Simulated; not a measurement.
# Cu2O4Ag2, r2SCAN +U: a self-consistent calculation at fixed positions

Program: an electronic-structure code (development build), plane waves with its own PAW datasets. The cell is strained, with displaced atoms. It was generated, and needn't be a real material.

## Input

Lengths are in Å, energies in eV and positions fractional. Keys for the starting density, mixing and convergence are left out.

```yaml
crystal:
  lattice:
    - [1.534809, 2.594999, 0.083117]
    - [-1.486475, 2.567093, 0.132898]
    - [-0.203042, 0.508674, 12.480761]
  atoms:
    - { symbol: Cu, position: [0.86543, 0.05794, 0.994865], spin: 1.0 }
    - { symbol: Cu, position: [0.037248, 0.046338, 0.505214], spin: 1.0 }
    - { symbol: O, position: [0.263541, 0.29407, 0.100014] }
    - { symbol: O, position: [0.567191, 0.749835, 0.584132] }
    - { symbol: O, position: [0.312763, 0.310335, 0.410125] }
    - { symbol: O, position: [0.647215, 0.758572, 0.906427] }
    - { symbol: Ag, position: [0.416902, 0.38134, 0.243622] }
    - { symbol: Ag, position: [0.713365, 0.697344, 0.752885] }
kpoints:
  mp_grid: { grid: [7, 7, 2], shift: [0.0, 0.0, 0.5] }
magnetization:
  spin_polarized: true
scf:
  occupations: { method: gaussian, width: 0.0936 }
hamiltonian:
  pseudopotentials: { kind: paw }
  xc: r2scan
  hubbard:
    projectors: all-electron-ortho-atomic
    sites: [{ species: Cu, l: d, u_eff: 1.95 }]
basis:
  ecutwfc: 500
```

## Result

- Free energy: -30734.7929 eV per cell, -3841.8491 eV per atom (its zero depends on the PAW datasets)
- Energy extrapolated to zero smearing: -30734.7879 eV per cell
- Valence electrons: 100
- k-points at the start of the run: 49
- Spin: collinear
- Total spin moment of the cell: about 3.8 μB

Electrons near each atom are the smooth valence density's integral over a sphere (radii in Å: Cu 1.40, O 0.95, Ag 1.40). The spheres may overlap, only waves up to 11 Å⁻¹ are summed, and the values aren't ionic charges. The spin moments are the program's own, from other spheres that don't overlap.

| Atom | Electrons | Spin moment, μB |
|---|---|---|
| Cu 1 | 18.84 | 0.80 |
| Cu 2 | 19.57 | 0.84 |
| O 3 | 5.60 | 0.49 |
| O 4 | 5.71 | 0.38 |
| O 5 | 5.63 | 0.49 |
| O 6 | 5.70 | 0.38 |
| Ag 7 | 18.22 | 0.11 |
| Ag 8 | 18.22 | 0.07 |

Long-wave Fourier components of the smooth valence density, as the integral over the cell of the density times exp(-iG·r), in electrons:

| h k l | d, Å | Re | Im |
|---|---|---|---|
| 0 0 1 | 12.443 | 0.67 | 0.84 |
| 0 0 2 | 6.222 | 10.2 | -0.73 |
| 0 0 3 | 4.148 | -4.48 | 3.25 |
| 0 0 4 | 3.111 | 42.5 | 1.29 |
| 1 0 0 | 2.628 | 1.68 | 9.50 |
| 0 1 0 | 2.582 | 11.2 | -5.14 |
| 1 0 1 | 2.578 | -25.8 | 19.8 |
| 1 1 0 | 2.574 | 5.85 | 2.54 |
| 1 0 -1 | 2.565 | 20.9 | 8.54 |
| 0 1 1 | 2.564 | -26.2 | 5.74 |
| 1 1 1 | 2.563 | 20.2 | 2.39 |
| 0 1 -1 | 2.493 | 25.2 | -7.82 |
| 0 0 5 | 2.489 | 2.60 | 5.86 |
| 1 1 -1 | 2.480 | -22.7 | 23.5 |

This state isn't known to be the ground state.
